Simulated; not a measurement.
# Al2Ti2I2, PBE0: a self-consistent calculation at fixed positions

Program: an electronic-structure code (development build), plane waves with its own PAW datasets. The cell is a known structure type with other elements put in, at an estimated volume. It was generated, and needn't be a real material.

## Input

Lengths are in Å, energies in eV and positions fractional. Keys for the starting density, mixing and convergence are left out.

```yaml
crystal:
  lattice:
    - [0.0, 4.272013, 0.0]
    - [4.272013, 0.0, 0.0]
    - [2.136006, 2.136006, -8.336101]
  atoms:
    - { symbol: Al, position: [0.32097, 0.32097, 0.35806] }
    - { symbol: Al, position: [0.67903, 0.67903, 0.64194] }
    - { symbol: Ti, position: [0.5, 0.0, 0.0] }
    - { symbol: Ti, position: [0.0, 0.5, 0.0] }
    - { symbol: I, position: [0.13029, 0.13029, 0.73942] }
    - { symbol: I, position: [0.86971, 0.86971, 0.26058] }
kpoints:
  mp_grid: { grid: [3, 3, 1], shift: [0, 0, 0] }
magnetization:
  spin_polarized: false
scf:
  occupations: { method: cold, width: 0.0697 }
hamiltonian:
  pseudopotentials: { kind: paw }
  xc: pbe0
basis:
  ecutwfc: 420
```

## Result

The hybrid ran on the mesh above. Its free energy and density were then corrected to a 4×4×2 mesh, by adding the change that a PBE run showed between the two meshes.

- Free energy: -21104.4581 eV per cell, -3517.4097 eV per atom (its zero depends on the PAW datasets)
- Valence electrons: 64
- k-points at the start of the run: 4
- Spin: not polarised

Electrons near each atom are the smooth valence density's integral over a sphere (radii in Å: Al 1.40, Ti 1.40, I 1.40). The spheres may overlap, only waves up to 11 Å⁻¹ are summed, and the values aren't ionic charges.

| Atom | Electrons |
|---|---|
| Al 1 | 1.70 |
| Al 2 | 1.70 |
| Ti 3 | 10.58 |
| Ti 4 | 10.58 |
| I 5 | 15.11 |
| I 6 | 15.11 |

Long-wave Fourier components of the smooth valence density, as its integral over the cell times exp(-iG·r), in electrons:

| h k l | d, Å | Re | Im |
|---|---|---|---|
| 0 0 1 | 8.336 | 17.1 | 0.00 |
| 0 0 2 | 4.168 | -7.41 | 0.00 |
| 0 1 0 | 4.138 | 16.0 | 0.00 |
| 0 1 1 | 4.138 | 16.0 | 0.00 |
| 1 0 0 | 4.138 | 16.0 | 0.00 |
| 1 0 1 | 4.138 | 16.0 | 0.00 |
| 0 1 2 | 3.387 | -15.8 | 0.00 |
| 0 1 -1 | 3.387 | -15.8 | 0.00 |
| 1 0 2 | 3.387 | -15.8 | 0.00 |
| 1 0 -1 | 3.387 | -15.8 | 0.00 |
| 1 1 1 | 3.021 | 6.98 | 0.00 |
| 1 -1 0 | 3.021 | 6.95 | 0.00 |
| 1 1 0 | 2.840 | -15.3 | 0.00 |
| 1 1 2 | 2.840 | -15.3 | 0.00 |

This state isn't known to be the ground state.
